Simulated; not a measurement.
# O8Se2Ru2, a composed functional: a self-consistent calculation at fixed positions

Program: an electronic-structure code (development build), plane waves with its own PAW datasets. The cell is a known structure type with other elements put in, at an estimated volume. It was generated, and needn't be a real material.

## Input

Lengths are in Å, energies in eV and positions fractional. Keys for the starting density, mixing and convergence are left out.

```yaml
crystal:
  lattice:
    - [2.735998, 4.096911, 0.0]
    - [2.735998, -4.096911, 0.0]
    - [0.0, 0.0, -6.428532]
  atoms:
    - { symbol: O, position: [0.718, 0.772, 0.75] }
    - { symbol: O, position: [0.282, 0.228, 0.25] }
    - { symbol: O, position: [0.772, 0.718, 0.25] }
    - { symbol: O, position: [0.228, 0.282, 0.75] }
    - { symbol: O, position: [0.243, 0.757, 0.978] }
    - { symbol: O, position: [0.757, 0.243, 0.478] }
    - { symbol: O, position: [0.757, 0.243, 0.022] }
    - { symbol: O, position: [0.243, 0.757, 0.522] }
    - { symbol: Se, position: [0.354, 0.646, 0.75] }
    - { symbol: Se, position: [0.646, 0.354, 0.25] }
    - { symbol: Ru, position: [0.0, 0.0, 0.0] }
    - { symbol: Ru, position: [0.0, 0.0, 0.5] }
kpoints:
  mp_grid: { grid: [4, 4, 3], shift: [0.0, 0.0, 0.0] }
magnetization:
  spin_polarized: false
scf:
  occupations: { method: fermi_dirac, width: 0.1097 }
  lower_state_search: "off"
hamiltonian:
  pseudopotentials: { kind: paw }
  xc: { exchange: { rpw86: 0.24, pbe: 0.76 }, correlation: pbe }
basis:
  ecutwfc: 420
```

## Result

- Free energy: -27266.7589 eV per cell, -2272.2299 eV per atom (its zero depends on the PAW datasets)
- Energy extrapolated to zero smearing: -27266.6671 eV per cell
- Valence electrons: 112
- k-points at the start of the run: 14
- Spin: not polarised

Electrons near each atom are the smooth valence density's integral over a sphere (radii in Å: O 0.95, Se 1.40, Ru 1.40). The spheres may overlap, only waves up to 11 Å⁻¹ are summed, and the values aren't ionic charges.

| Atom | Electrons |
|---|---|
| O 1 | 5.82 |
| O 2 | 5.82 |
| O 3 | 5.82 |
| O 4 | 5.82 |
| O 5 | 5.73 |
| O 6 | 5.73 |
| O 7 | 5.73 |
| O 8 | 5.73 |
| Se 9 | 17.62 |
| Se 10 | 17.62 |
| Ru 11 | 15.30 |
| Ru 12 | 15.30 |

Long-wave Fourier components of the smooth valence density, as its integral over the cell times exp(-iG·r), in electrons:

| h k l | d, Å | Re | Im |
|---|---|---|---|
| 0 1 0 | 4.551 | 9.66 | 0.00 |
| 1 0 0 | 4.551 | 9.66 | 0.00 |
| 1 -1 0 | 4.097 | 15.9 | 0.00 |
| 0 1 1 | 3.714 | -21.5 | 0.00 |
| 0 1 -1 | 3.714 | 21.5 | 0.00 |
| 1 0 1 | 3.714 | 21.5 | 0.00 |
| 1 0 -1 | 3.714 | -21.5 | 0.00 |
| 1 -1 1 | 3.455 | -28.0 | 0.00 |
| 1 -1 -1 | 3.455 | 28.0 | 0.00 |
| 0 0 2 | 3.214 | -2.17 | 0.00 |
| 1 1 0 | 2.736 | 37.3 | 0.00 |
| 0 1 2 | 2.625 | 29.9 | 0.00 |
| 0 1 -2 | 2.625 | 29.9 | 0.00 |
| 1 0 2 | 2.625 | 29.9 | 0.00 |

This state isn't known to be the ground state.
